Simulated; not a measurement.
# Nb3Mn3Si3, PBE: a self-consistent calculation at fixed positions

Program: an electronic-structure code (development build), plane waves with its own PAW datasets. The cell is a known structure type with other elements put in, at an estimated volume. It was generated, and needn't be a real material.

## Input

Lengths are in Å, energies in eV and positions fractional. Keys for the starting density, mixing and convergence are left out.

```yaml
crystal:
  lattice:
    - [6.499547, 0.0, 0.0]
    - [-3.249773, 5.628776, 0.0]
    - [0.0, 0.0, 3.60854]
  atoms:
    - { symbol: Nb, position: [0.582, 0.0, 0.5] }
    - { symbol: Nb, position: [0.418, 0.418, 0.5] }
    - { symbol: Nb, position: [0.0, 0.582, 0.5] }
    - { symbol: Mn, position: [0.252, 0.0, 0.0] }
    - { symbol: Mn, position: [0.748, 0.748, 0.0] }
    - { symbol: Mn, position: [0.0, 0.252, 0.0] }
    - { symbol: Si, position: [0.3333, 0.6667, 0.0] }
    - { symbol: Si, position: [0.6667, 0.3333, 0.0] }
    - { symbol: Si, position: [0.0, 0.0, 0.5] }
kpoints:
  mp_grid: { grid: [3, 3, 5], shift: [0.0, 0.0, 0.0] }
magnetization:
  spin_polarized: false
scf:
  occupations: { method: fermi_dirac }
  lower_state_search: "off"
hamiltonian:
  pseudopotentials: { kind: paw }
  xc: pbe
basis:
  ecutwfc: 420
```

## Result

- Free energy: -27265.4388 eV per cell, -3029.4932 eV per atom (its zero depends on the PAW datasets)
- Energy extrapolated to zero smearing: -27265.2752 eV per cell
- Valence electrons: 96
- k-points at the start of the run: 12
- Spin: not polarised

Electrons near each atom are the smooth valence density's integral over a sphere (radii in Å: Nb 1.40, Mn 1.40, Si 1.40). The spheres may overlap, only waves up to 11 Å⁻¹ are summed, and the values aren't ionic charges.

| Atom | Electrons |
|---|---|
| Nb 1 | 11.33 |
| Nb 2 | 11.32 |
| Nb 3 | 11.33 |
| Mn 4 | 14.81 |
| Mn 5 | 14.81 |
| Mn 6 | 14.81 |
| Si 7 | 3.89 |
| Si 8 | 3.89 |
| Si 9 | 3.88 |

Long-wave Fourier components of the smooth valence density, as its integral over the cell times exp(-iG·r), in electrons:

| h k l | d, Å | Re | Im |
|---|---|---|---|
| 0 1 0 | 5.629 | 5.22 | 0.00 |
| 1 0 0 | 5.629 | 5.22 | 0.00 |
| 1 -1 0 | 5.629 | 5.21 | 0.00 |
| 0 0 1 | 3.608 | 12.0 | 0.00 |
| 1 1 0 | 3.250 | -16.2 | -8.63 |
| 2 -1 0 | 3.250 | -16.2 | 8.63 |
| 1 -2 0 | 3.250 | -16.2 | -8.63 |
| 0 1 1 | 3.038 | 13.0 | 0.00 |
| 0 1 -1 | 3.038 | 13.0 | 0.00 |
| 1 0 1 | 3.038 | 13.0 | 0.00 |
| 1 0 -1 | 3.038 | 13.0 | 0.00 |
| 1 -1 1 | 3.038 | 13.0 | 0.00 |
| 1 -1 -1 | 3.038 | 13.0 | 0.00 |
| 0 2 0 | 2.814 | 2.68 | 0.00 |

This state isn't known to be the ground state.
